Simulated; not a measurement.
# Rh2O4, PBE: a self-consistent calculation at fixed positions

Program: an electronic-structure code (development build), plane waves with its own PAW datasets. The cell is a known structure type with other elements put in, at an estimated volume. It was generated, and needn't be a real material.

## Input

Lengths are in Å, energies in eV and positions fractional. Keys for the starting density, mixing and convergence are left out.

```yaml
crystal:
  lattice:
    - [4.482243, 0.0, 0.0]
    - [0.0, 4.482243, 0.0]
    - [0.0, 0.0, 3.134575]
  atoms:
    - { symbol: Rh, position: [0.0, 0.0, 0.0] }
    - { symbol: Rh, position: [0.5, 0.5, 0.5] }
    - { symbol: O, position: [0.3077, 0.3077, 0.0] }
    - { symbol: O, position: [0.1923, 0.8077, 0.5] }
    - { symbol: O, position: [0.6923, 0.6923, 0.0] }
    - { symbol: O, position: [0.8077, 0.1923, 0.5] }
kpoints:
  mp_grid: { grid: [4, 4, 6], shift: [0.0, 0.0, 0.5] }
magnetization:
  spin_polarized: false
scf:
  occupations: { method: fermi_dirac }
  lower_state_search: "off"
hamiltonian:
  pseudopotentials: { kind: paw }
  xc: pbe
basis:
  ecutwfc: 420
```

## Result

- Free energy: -15070.4898 eV per cell, -2511.7483 eV per atom (its zero depends on the PAW datasets)
- Energy extrapolated to zero smearing: -15070.4319 eV per cell
- Valence electrons: 58
- k-points at the start of the run: 18
- Spin: not polarised

Electrons near each atom are the smooth valence density's integral over a sphere (radii in Å: Rh 1.40, O 0.95). The spheres may overlap, only waves up to 11 Å⁻¹ are summed, and the values aren't ionic charges.

| Atom | Electrons |
|---|---|
| Rh 1 | 16.93 |
| Rh 2 | 16.93 |
| O 3 | 5.70 |
| O 4 | 5.70 |
| O 5 | 5.70 |
| O 6 | 5.70 |

Long-wave Fourier components of the smooth valence density, as its integral over the cell times exp(-iG·r), in electrons:

| h k l | d, Å | Re | Im |
|---|---|---|---|
| 1 1 0 | 3.169 | 24.1 | 0.00 |
| 1 -1 0 | 3.169 | 24.1 | 0.00 |
| 0 1 1 | 2.569 | 12.7 | 0.00 |
| 0 1 -1 | 2.569 | 12.7 | 0.00 |
| 1 0 1 | 2.569 | 12.7 | 0.00 |
| 1 0 -1 | 2.569 | 12.7 | 0.00 |
| 0 2 0 | 2.241 | 5.42 | 0.00 |
| 2 0 0 | 2.241 | 5.42 | 0.00 |
| 1 1 1 | 2.229 | -11.9 | 0.00 |
| 1 1 -1 | 2.229 | -11.9 | 0.00 |
| 1 -1 1 | 2.229 | 11.9 | 0.00 |
| 1 -1 -1 | 2.229 | 11.9 | 0.00 |
| 1 2 0 | 2.005 | 7.48 | 0.00 |
| 1 -2 0 | 2.005 | -7.48 | 0.00 |

This state isn't known to be the ground state.
